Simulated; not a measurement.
# O, a composed functional: a self-consistent calculation at fixed positions

Program: an electronic-structure code (development build), plane waves with its own PAW datasets. The system is an isolated atom, molecule or cluster in a periodic box.

## Input

Lengths are in Å, energies in eV and positions fractional. Keys for the starting density, mixing and convergence are left out.

```yaml
crystal:
  lattice:
    - [9.77507, 0.0, 0.0]
    - [0.0, 11.888562, 0.0]
    - [0.0, 0.0, 9.068135]
  atoms:
    - { symbol: O, position: [0.277533, 0.19924, 0.55672] }
kpoints:
  mp_grid: { grid: [1, 1, 1], shift: [0.0, 0.0, 0.0] }
magnetization:
  spin_polarized: false
scf:
  occupations: { method: fermi_dirac, width: 0.0964 }
  lower_state_search: "off"
hamiltonian:
  pseudopotentials: { kind: paw }
  xc: { exchange: pbe, correlation: lyp }
basis:
  ecutwfc: 420
```

## Result

- Free energy: -561.1396 eV per cell, -561.1396 eV per atom (its zero depends on the PAW datasets)
- Energy extrapolated to zero smearing: -560.9555 eV per cell
- Valence electrons: 6
- k-points at the start of the run: 1
- Spin: not polarised

Electrons near each atom are the smooth valence density's integral over a sphere (radii in Å: O 0.95). The spheres may overlap, only waves up to 11 Å⁻¹ are summed, and the values aren't ionic charges.

| Atom | Electrons |
|---|---|
| O 1 | 4.98 |

Long-wave Fourier components of the smooth valence density, as its integral over the cell times exp(-iG·r), in electrons:

| h k l | d, Å | Re | Im |
|---|---|---|---|
| 0 1 0 | 11.889 | 1.83 | -5.55 |
| 1 0 0 | 9.775 | -0.99 | -5.69 |
| 0 0 1 | 9.068 | -5.38 | 2.00 |
| 1 1 0 | 7.551 | -5.57 | -0.82 |
| 1 -1 0 | 7.551 | 4.97 | -2.66 |
| 0 1 1 | 7.210 | 0.21 | 5.60 |
| 0 1 -1 | 7.210 | -3.50 | 4.37 |
| 1 0 1 | 6.648 | 2.79 | 4.78 |
| 1 0 -1 | 6.648 | -1.01 | 5.44 |
| 0 2 0 | 5.944 | -4.36 | -3.23 |
| 1 1 1 | 5.802 | 5.28 | -1.13 |
| 1 1 -1 | 5.802 | 4.73 | 2.60 |
| 1 -1 1 | 5.802 | -3.57 | 4.05 |
| 1 -1 -1 | 5.802 | -5.35 | 0.73 |

This state isn't known to be the ground state.
